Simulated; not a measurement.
# As2Pr2Na2, PBE: a self-consistent calculation at fixed positions

Program: an electronic-structure code (development build), plane waves with its own PAW datasets. The cell is a known structure type with other elements put in, then strained and with its atoms displaced. It was generated, and needn't be a real material.

## Input

Lengths are in Å, energies in eV and positions fractional. Keys for the starting density, mixing and convergence are left out.

```yaml
crystal:
  lattice:
    - [4.690663, -0.02053, 0.056052]
    - [-0.02053, 4.815253, -0.130249]
    - [0.090481, -0.210251, 7.58732]
  atoms:
    - { symbol: As, position: [0.239843, 0.231881, 0.212616] }
    - { symbol: As, position: [0.71434, 0.81138, 0.743724] }
    - { symbol: Pr, position: [0.710064, 0.212654, 0.036378] }
    - { symbol: Pr, position: [0.259705, 0.726564, 0.00614] }
    - { symbol: Na, position: [0.245779, 0.20913, 0.594502] }
    - { symbol: Na, position: [0.701674, 0.732828, 0.366642] }
kpoints:
  mp_grid: { grid: [4, 4, 3], shift: [0.5, 0.5, 0.5] }
magnetization:
  spin_polarized: false
scf:
  occupations: { method: fermi_dirac }
  lower_state_search: "off"
hamiltonian:
  pseudopotentials: { kind: paw }
  xc: pbe
basis:
  ecutwfc: 420
```

## Result

- Free energy: -26556.0733 eV per cell, -4426.0122 eV per atom (its zero depends on the PAW datasets)
- Energy extrapolated to zero smearing: -26555.6832 eV per cell
- Valence electrons: 74
- k-points at the start of the run: 24
- Spin: not polarised

Electrons near each atom are the smooth valence density's integral over a sphere (radii in Å: As 1.40, Pr 1.40, Na 1.40). The spheres may overlap, only waves up to 11 Å⁻¹ are summed, and the values aren't ionic charges.

| Atom | Electrons |
|---|---|
| As 1 | 14.34 |
| As 2 | 14.02 |
| Pr 3 | 10.67 |
| Pr 4 | 10.55 |
| Na 5 | 8.21 |
| Na 6 | 8.29 |

Long-wave Fourier components of the smooth valence density, as its integral over the cell times exp(-iG·r), in electrons:

| h k l | d, Å | Re | Im |
|---|---|---|---|
| 0 0 1 | 7.577 | 12.2 | -4.11 |
| 0 1 0 | 4.810 | 8.21 | -0.45 |
| 1 0 0 | 4.690 | -6.92 | -0.79 |
| 0 1 -1 | 4.165 | 14.6 | -6.41 |
| 1 0 1 | 4.030 | -13.3 | -3.42 |
| 0 1 1 | 3.964 | -14.6 | 2.60 |
| 1 0 -1 | 3.946 | 11.4 | -1.05 |
| 0 0 2 | 3.789 | -5.91 | -9.74 |
| 1 -1 0 | 3.371 | 20.6 | 6.66 |
| 1 1 0 | 3.345 | -22.3 | -1.35 |
| 1 -1 1 | 3.145 | -24.0 | -0.13 |
| 1 1 -1 | 3.084 | 21.9 | 6.63 |
| 0 1 -2 | 3.058 | 14.7 | 0.78 |
| 1 1 1 | 3.036 | 14.3 | 5.34 |

This state isn't known to be the ground state.
